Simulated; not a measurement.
# V, r2SCAN: a self-consistent calculation at fixed positions

Program: an electronic-structure code (development build), plane waves with its own PAW datasets. The cell is a known structure type with other elements put in, at an estimated volume. It was generated, and needn't be a real material.

## Input

Lengths are in Å, energies in eV and positions fractional. Keys for the starting density, mixing and convergence are left out.

```yaml
crystal:
  lattice:
    - [-1.500566, 1.500566, 1.500566]
    - [1.500566, -1.500566, 1.500566]
    - [1.500566, 1.500566, -1.500566]
  atoms:
    - { symbol: V, position: [0.0, 0.0, 0.0] }
kpoints:
  mp_grid: { grid: [8, 8, 8], shift: [0.5, 0.5, 0.5] }
magnetization:
  spin_polarized: false
scf:
  occupations: { method: fermi_dirac }
  lower_state_search: "off"
hamiltonian:
  pseudopotentials: { kind: paw }
  xc: r2scan
basis:
  ecutwfc: 500
```

## Result

- Free energy: -2917.0827 eV per cell, -2917.0827 eV per atom (its zero depends on the PAW datasets)
- Energy extrapolated to zero smearing: -2917.0537 eV per cell
- Valence electrons: 13
- k-points at the start of the run: 26
- Spin: not polarised

Electrons near each atom are the smooth valence density's integral over a sphere (radii in Å: V 1.40). The spheres may overlap, only waves up to 11 Å⁻¹ are summed, and the values aren't ionic charges.

| Atom | Electrons |
|---|---|
| V 1 | 12.48 |

Long-wave Fourier components of the smooth valence density, as its integral over the cell times exp(-iG·r), in electrons:

| h k l | d, Å | Re | Im |
|---|---|---|---|
| 0 0 1 | 2.122 | 6.03 | 0.00 |
| 0 1 0 | 2.122 | 6.03 | 0.00 |
| 0 1 -1 | 2.122 | 6.03 | 0.00 |
| 1 0 0 | 2.122 | 6.03 | 0.00 |
| 1 0 -1 | 2.122 | 6.03 | 0.00 |
| 1 -1 0 | 2.122 | 6.03 | 0.00 |
| 1 1 -1 | 1.501 | 3.74 | 0.00 |
| 1 -1 1 | 1.501 | 3.74 | 0.00 |
| 1 -1 -1 | 1.501 | 3.74 | 0.00 |
| 0 2 -1 | 1.225 | 2.39 | 0.00 |
| 1 1 0 | 1.225 | 2.39 | 0.00 |
| 1 1 -2 | 1.225 | 2.39 | 0.00 |
| 2 0 -1 | 1.225 | 2.39 | 0.00 |
| 2 -1 0 | 1.225 | 2.39 | 0.00 |

This state isn't known to be the ground state.
